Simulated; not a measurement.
# O6C2Sc2, PBE: a self-consistent calculation at fixed positions

Program: an electronic-structure code (development build), plane waves with its own PAW datasets. The cell is a known structure type with other elements put in, at an estimated volume. It was generated, and needn't be a real material.

## Input

Lengths are in Å, energies in eV and positions fractional. Keys for the starting density, mixing and convergence are left out.

```yaml
crystal:
  lattice:
    - [4.73873, 0.0, 0.0]
    - [-2.369365, 4.103862, 0.0]
    - [-2.369365, 1.367954, 5.077397]
  atoms:
    - { symbol: O, position: [0.96038, 0.75, 0.75] }
    - { symbol: O, position: [0.25, 0.46038, 0.75] }
    - { symbol: O, position: [0.53962, 0.03962, 0.75] }
    - { symbol: O, position: [0.03962, 0.25, 0.25] }
    - { symbol: O, position: [0.75, 0.53962, 0.25] }
    - { symbol: O, position: [0.46038, 0.96038, 0.25] }
    - { symbol: C, position: [0.25, 0.75, 0.75] }
    - { symbol: C, position: [0.75, 0.25, 0.25] }
    - { symbol: Sc, position: [0.0, 0.0, 0.0] }
    - { symbol: Sc, position: [0.5, 0.5, 0.5] }
kpoints:
  mp_grid: { grid: [5, 5, 4], shift: [0.5, 0.5, 0.5] }
magnetization:
  spin_polarized: false
scf:
  occupations: { method: fermi_dirac }
  lower_state_search: "off"
hamiltonian:
  pseudopotentials: { kind: paw }
  xc: pbe
basis:
  ecutwfc: 420
```

## Result

- Free energy: -8182.3020 eV per cell, -818.2302 eV per atom (its zero depends on the PAW datasets)
- Energy extrapolated to zero smearing: -8182.2335 eV per cell
- Valence electrons: 66
- k-points at the start of the run: 30
- Spin: not polarised

Electrons near each atom are the smooth valence density's integral over a sphere (radii in Å: O 0.95, C 1.06, Sc 1.40). The spheres may overlap, only waves up to 11 Å⁻¹ are summed, and the values aren't ionic charges.

| Atom | Electrons |
|---|---|
| O 1 | 5.91 |
| O 2 | 5.91 |
| O 3 | 5.91 |
| O 4 | 5.91 |
| O 5 | 5.91 |
| O 6 | 5.91 |
| C 7 | 5.14 |
| C 8 | 5.14 |
| Sc 9 | 10.01 |
| Sc 10 | 10.01 |

Long-wave Fourier components of the smooth valence density, as its integral over the cell times exp(-iG·r), in electrons:

| h k l | d, Å | Re | Im |
|---|---|---|---|
| 1 0 -1 | 3.613 | 4.56 | 0.00 |
| 0 1 1 | 3.613 | 4.56 | 0.00 |
| 1 -1 0 | 3.613 | 4.56 | 0.00 |
| 0 1 -1 | 2.791 | 19.9 | 0.00 |
| 1 -1 -2 | 2.791 | 19.9 | 0.00 |
| 1 0 1 | 2.791 | 19.9 | 0.00 |
| 0 0 2 | 2.539 | -15.9 | 0.00 |
| 1 1 0 | 2.369 | 3.04 | 0.00 |
| 1 -2 -1 | 2.369 | 3.04 | 0.00 |
| 2 -1 -1 | 2.369 | 3.04 | 0.00 |
| 1 1 -1 | 2.147 | 16.2 | 0.00 |
| 1 -2 0 | 2.147 | -16.2 | 0.00 |
| 1 -2 -2 | 2.147 | 16.2 | 0.00 |
| 2 -1 -2 | 2.147 | -16.2 | 0.00 |

This state isn't known to be the ground state.
